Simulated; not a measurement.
# As2Mn2Rb2, a composed functional: a self-consistent calculation at fixed positions

Program: an electronic-structure code (development build), plane waves with its own PAW datasets. The cell is strained, with displaced atoms. It was generated, and needn't be a real material.

## Input

Lengths are in Å, energies in eV and positions fractional. Keys for the starting density, mixing and convergence are left out.

```yaml
crystal:
  lattice:
    - [4.304304, 0.00536, 0.028684]
    - [0.00536, 4.316736, 0.024108]
    - [0.05257, 0.044183, 7.945405]
  atoms:
    - { symbol: As, position: [0.991334, 0.520026, 0.187446] }
    - { symbol: As, position: [0.495473, 0.002699, 0.814211] }
    - { symbol: Mn, position: [0.011431, 0.016348, 0.001216] }
    - { symbol: Mn, position: [0.498275, 0.507244, 0.009914] }
    - { symbol: Rb, position: [0.987843, 0.4975, 0.636158] }
    - { symbol: Rb, position: [0.481979, 0.976449, 0.340245] }
kpoints:
  mp_grid: { grid: [4, 4, 3], shift: [0.5, 0.5, 0.5] }
magnetization:
  spin_polarized: false
scf:
  occupations: { method: cold, width: 0.0566 }
  lower_state_search: "off"
hamiltonian:
  pseudopotentials: { kind: paw }
  xc: { exchange: { b88: 0.5, slater: 0.5 }, correlation: lyp }
basis:
  ecutwfc: 420
```

## Result

- Free energy: -23731.6423 eV per cell, -3955.2737 eV per atom (its zero depends on the PAW datasets)
- Energy extrapolated to zero smearing: -23731.6455 eV per cell
- Valence electrons: 78
- k-points at the start of the run: 24
- Spin: not polarised

Electrons near each atom are the smooth valence density's integral over a sphere (radii in Å: As 1.40, Mn 1.40, Rb 1.40). The spheres may overlap, only waves up to 11 Å⁻¹ are summed, and the values aren't ionic charges.

| Atom | Electrons |
|---|---|
| As 1 | 14.14 |
| As 2 | 14.07 |
| Mn 3 | 14.27 |
| Mn 4 | 14.27 |
| Rb 5 | 7.49 |
| Rb 6 | 7.52 |

Long-wave Fourier components of the smooth valence density, as its integral over the cell times exp(-iG·r), in electrons:

| h k l | d, Å | Re | Im |
|---|---|---|---|
| 0 0 1 | 7.944 | 30.0 | -1.74 |
| 0 1 0 | 4.316 | -0.02 | 1.40 |
| 1 0 0 | 4.304 | -0.03 | -0.93 |
| 0 0 2 | 3.972 | 4.05 | -1.96 |
| 0 1 1 | 3.811 | 3.06 | 12.8 |
| 1 0 1 | 3.805 | -0.71 | -13.0 |
| 0 1 -1 | 3.775 | -1.49 | -13.9 |
| 1 0 -1 | 3.764 | -0.80 | 11.3 |
| 1 1 0 | 3.051 | -7.93 | -3.07 |
| 1 -1 0 | 3.044 | -7.76 | -1.50 |
| 0 1 2 | 2.939 | -0.55 | 21.2 |
| 1 0 2 | 2.938 | 2.31 | -21.5 |
| 0 1 -2 | 2.907 | -1.40 | -24.1 |
| 1 0 -2 | 2.900 | -0.26 | 19.5 |

This state isn't known to be the ground state.
